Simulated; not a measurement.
# Ag3SI, LDA: a self-consistent calculation at fixed positions

Program: an electronic-structure code (development build), plane waves with its own PAW datasets. The cell is strained, with displaced atoms. It was generated, and needn't be a real material.

## Input

Lengths are in Å, energies in eV and positions fractional. Keys for the starting density, mixing and convergence are left out.

```yaml
crystal:
  lattice:
    - [4.836807, -0.02803, -0.028705]
    - [-0.02803, 4.872281, -0.03019]
    - [-0.028705, -0.03019, 4.998952]
  atoms:
    - { symbol: Ag, position: [0.548309, 0.867138, 0.9997] }
    - { symbol: Ag, position: [0.025053, 0.528272, 0.85025] }
    - { symbol: Ag, position: [0.868238, 0.993902, 0.526601] }
    - { symbol: S, position: [0.015155, 0.032052, 0.012004] }
    - { symbol: I, position: [0.50725, 0.494728, 0.526601] }
kpoints:
  mp_grid: { grid: [4, 4, 4], shift: [0.5, 0.5, 0.5] }
magnetization:
  spin_polarized: false
scf:
  occupations: { method: fermi_dirac, width: 0.0129 }
  lower_state_search: "off"
hamiltonian:
  pseudopotentials: { kind: paw }
  xc: lda
basis:
  ecutwfc: 420
```

## Result

- Free energy: -30599.6821 eV per cell, -6119.9364 eV per atom (its zero depends on the PAW datasets)
- Energy extrapolated to zero smearing: -30599.6821 eV per cell
- Valence electrons: 80
- k-points at the start of the run: 32
- Spin: not polarised

Electrons near each atom are the smooth valence density's integral over a sphere (radii in Å: Ag 1.40, S 1.32, I 1.40). The spheres may overlap, only waves up to 11 Å⁻¹ are summed, and the values aren't ionic charges.

| Atom | Electrons |
|---|---|
| Ag 1 | 18.05 |
| Ag 2 | 18.06 |
| Ag 3 | 18.01 |
| S 4 | 5.35 |
| I 5 | 15.08 |

Long-wave Fourier components of the smooth valence density, as its integral over the cell times exp(-iG·r), in electrons:

| h k l | d, Å | Re | Im |
|---|---|---|---|
| 0 0 1 | 4.998 | 0.62 | 17.7 |
| 0 1 0 | 4.872 | 1.70 | 14.0 |
| 1 0 0 | 4.836 | 2.14 | 14.3 |
| 0 1 -1 | 3.510 | 4.06 | 21.8 |
| 1 0 -1 | 3.496 | 0.05 | -18.5 |
| 0 1 1 | 3.467 | -0.18 | 0.08 |
| 1 0 1 | 3.455 | -0.16 | 2.46 |
| 1 -1 0 | 3.452 | 4.55 | 21.5 |
| 1 1 0 | 3.412 | -1.73 | 6.97 |
| 1 -1 1 | 2.841 | -28.8 | -3.59 |
| 1 1 -1 | 2.841 | -27.4 | -6.92 |
| 1 -1 -1 | 2.840 | -26.6 | 10.3 |
| 1 1 1 | 2.796 | -36.5 | -19.7 |
| 0 0 2 | 2.499 | 27.4 | 3.75 |

This state isn't known to be the ground state.
